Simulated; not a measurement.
# Er2S4Tl2, PBE: a self-consistent calculation at fixed positions

Program: an electronic-structure code (development build), plane waves with its own PAW datasets. The cell matches entry 1537499 of the Crystallography Open Database, at 1.048 times its volume per atom.

## Input

Lengths are in Å, energies in eV and positions fractional. Keys for the starting density, mixing and convergence are left out.

```yaml
crystal:
  lattice:
    - [0.0, 2.3225814, 15.2177183]
    - [-2.01142071, -1.16130086, 15.2177183]
    - [2.01142071, -1.16130086, 15.2177183]
  atoms:
    - { symbol: Er, position: [0.0, 0.0, 0.0], spin: 3.0 }
    - { symbol: Er, position: [0.5, 0.5, 0.5], spin: 3.0 }
    - { symbol: S, position: [0.132, 0.132, 0.132], spin: 0.0 }
    - { symbol: S, position: [0.632, 0.632, 0.632], spin: 0.0 }
    - { symbol: S, position: [0.368, 0.368, 0.368], spin: 0.0 }
    - { symbol: S, position: [0.868, 0.868, 0.868], spin: 0.0 }
    - { symbol: Tl, position: [0.25, 0.25, 0.25], spin: 0.0 }
    - { symbol: Tl, position: [0.75, 0.75, 0.75], spin: 0.0 }
kpoints:
  mp_grid: { grid: [5, 5, 5], shift: [0.0, 0.0, 0.0] }
magnetization:
  spin_polarized: true
scf:
  occupations: { method: fermi_dirac, width: 0.0825 }
hamiltonian:
  pseudopotentials: { kind: paw }
  xc: pbe
basis:
  ecutwfc: 420
```

## Result

- Free energy: -50682.0234 eV per cell, -6335.2529 eV per atom (its zero depends on the PAW datasets)
- Energy extrapolated to zero smearing: -50681.9738 eV per cell
- Valence electrons: 94
- k-points at the start of the run: 63 (the crystal's symmetry wasn't imposed)
- Spin: collinear
- Total spin moment of the cell: about 5.7 μB

Electrons near each atom are the smooth valence density's integral over a sphere (radii in Å: Er 1.40, S 1.32, Tl 1.40). The spheres may overlap, only waves up to 11 Å⁻¹ are summed, and the values aren't ionic charges. The spin moments are the program's own, from other spheres that don't overlap.

| Atom | Electrons | Spin moment, μB |
|---|---|---|
| Er 1 | 19.79 | 2.74 |
| Er 2 | 19.79 | 2.74 |
| S 3 | 5.30 | 0.04 |
| S 4 | 5.30 | 0.04 |
| S 5 | 5.30 | 0.04 |
| S 6 | 5.30 | 0.04 |
| Tl 7 | 11.15 | 0.00 |
| Tl 8 | 11.15 | 0.00 |

Long-wave Fourier components of the smooth valence density, as its integral over the cell times exp(-iG·r), in electrons:

| h k l | d, Å | Re | Im |
|---|---|---|---|
| 2 2 2 | 7.609 | 22.9 | 0.00 |
| 4 4 4 | 3.804 | 37.1 | 0.00 |
| 1 0 1 | 3.444 | 14.2 | 0.00 |
| 1 1 0 | 3.444 | 14.2 | 0.00 |
| 0 1 1 | 3.444 | 14.2 | 0.00 |
| 1 1 2 | 3.332 | 33.6 | 0.00 |
| 1 2 1 | 3.332 | 33.6 | 0.00 |
| 2 1 1 | 3.332 | 33.6 | 0.00 |
| 2 3 3 | 2.974 | 52.2 | 0.00 |
| 3 2 3 | 2.974 | 52.2 | 0.00 |
| 3 3 2 | 2.974 | 52.2 | 0.00 |
| 3 3 4 | 2.770 | 10.7 | 0.00 |
| 3 4 3 | 2.770 | 10.7 | 0.00 |
| 4 3 3 | 2.770 | 10.7 | 0.00 |

This state isn't known to be the ground state. An open f shell has many self-consistent states, and a run often ends in a higher one.
